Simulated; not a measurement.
# O8B4Li4, PBE: a self-consistent calculation at fixed positions

Program: an electronic-structure code (development build), plane waves with its own PAW datasets. The cell is strained, with displaced atoms. It was generated, and needn't be a real material.

## Input

Lengths are in Å, energies in eV and positions fractional. Keys for the starting density, mixing and convergence are left out.

```yaml
crystal:
  lattice:
    - [5.895062, 0.030036, -0.024505]
    - [0.02237, 4.398716, 0.004288]
    - [-2.788968, -0.008327, 5.89296]
  atoms:
    - { symbol: O, position: [0.094933, 0.355769, 0.254856] }
    - { symbol: O, position: [0.909196, 0.846316, 0.23496] }
    - { symbol: O, position: [0.914357, 0.610815, 0.754222] }
    - { symbol: O, position: [0.09084, 0.131707, 0.749158] }
    - { symbol: B, position: [0.110917, 0.679561, 0.270887] }
    - { symbol: B, position: [0.853164, 0.176351, 0.205641] }
    - { symbol: B, position: [0.876074, 0.312451, 0.724406] }
    - { symbol: B, position: [0.120682, 0.837678, 0.759483] }
    - { symbol: O, position: [0.352984, 0.779476, 0.328635] }
    - { symbol: O, position: [0.664646, 0.297366, 0.1993] }
    - { symbol: O, position: [0.652452, 0.234547, 0.686589] }
    - { symbol: O, position: [0.353952, 0.730791, 0.820493] }
    - { symbol: Li, position: [0.417727, 0.232404, 0.333172] }
    - { symbol: Li, position: [0.585468, 0.716514, 0.151917] }
    - { symbol: Li, position: [0.581199, 0.789598, 0.66275] }
    - { symbol: Li, position: [0.445695, 0.290546, 0.854969] }
kpoints:
  mp_grid: { grid: [4, 4, 3], shift: [0.5, 0.0, 0.5] }
magnetization:
  spin_polarized: false
scf:
  occupations: { method: fermi_dirac }
  lower_state_search: "off"
hamiltonian:
  pseudopotentials: { kind: paw }
  xc: pbe
basis:
  ecutwfc: 420
```

## Result

- Free energy: -5998.2683 eV per cell, -374.8918 eV per atom (its zero depends on the PAW datasets)
- Energy extrapolated to zero smearing: -5998.2683 eV per cell
- Valence electrons: 72
- k-points at the start of the run: 24
- Spin: not polarised

Electrons near each atom are the smooth valence density's integral over a sphere (radii in Å: O 0.95, B 1.15, Li 1.40). The spheres may overlap, only waves up to 11 Å⁻¹ are summed, and the values aren't ionic charges.

| Atom | Electrons |
|---|---|
| O 1 | 5.92 |
| O 2 | 6.05 |
| O 3 | 5.98 |
| O 4 | 6.08 |
| B 5 | 5.31 |
| B 6 | 5.22 |
| B 7 | 5.72 |
| B 8 | 5.21 |
| O 9 | 5.85 |
| O 10 | 6.04 |
| O 11 | 5.96 |
| O 12 | 5.91 |
| Li 13 | 3.61 |
| Li 14 | 3.76 |
| Li 15 | 3.50 |
| Li 16 | 3.40 |

Long-wave Fourier components of the smooth valence density, as the integral over the cell of the density times exp(-iG·r), in electrons:

| h k l | d, Å | Re | Im |
|---|---|---|---|
| 0 0 1 | 5.881 | 0.26 | -0.01 |
| 1 0 0 | 5.318 | 3.05 | 0.88 |
| 1 0 -1 | 5.222 | 0.27 | 1.01 |
| 0 1 0 | 4.399 | -1.46 | -0.27 |
| 0 1 1 | 3.526 | -1.29 | 1.22 |
| 0 1 -1 | 3.519 | -2.07 | -0.09 |
| 1 1 0 | 3.406 | 7.73 | -2.08 |
| 1 1 -1 | 3.377 | -4.50 | -0.35 |
| 1 -1 0 | 3.373 | -7.83 | -1.03 |
| 1 -1 -1 | 3.351 | -2.02 | 1.09 |
| 1 0 1 | 3.299 | 0.62 | 0.59 |
| 1 0 -2 | 3.231 | -25.6 | 0.57 |
| 2 0 -1 | 2.947 | -0.01 | -0.90 |
| 0 0 2 | 2.941 | -37.1 | 0.44 |

This state isn't known to be the ground state.
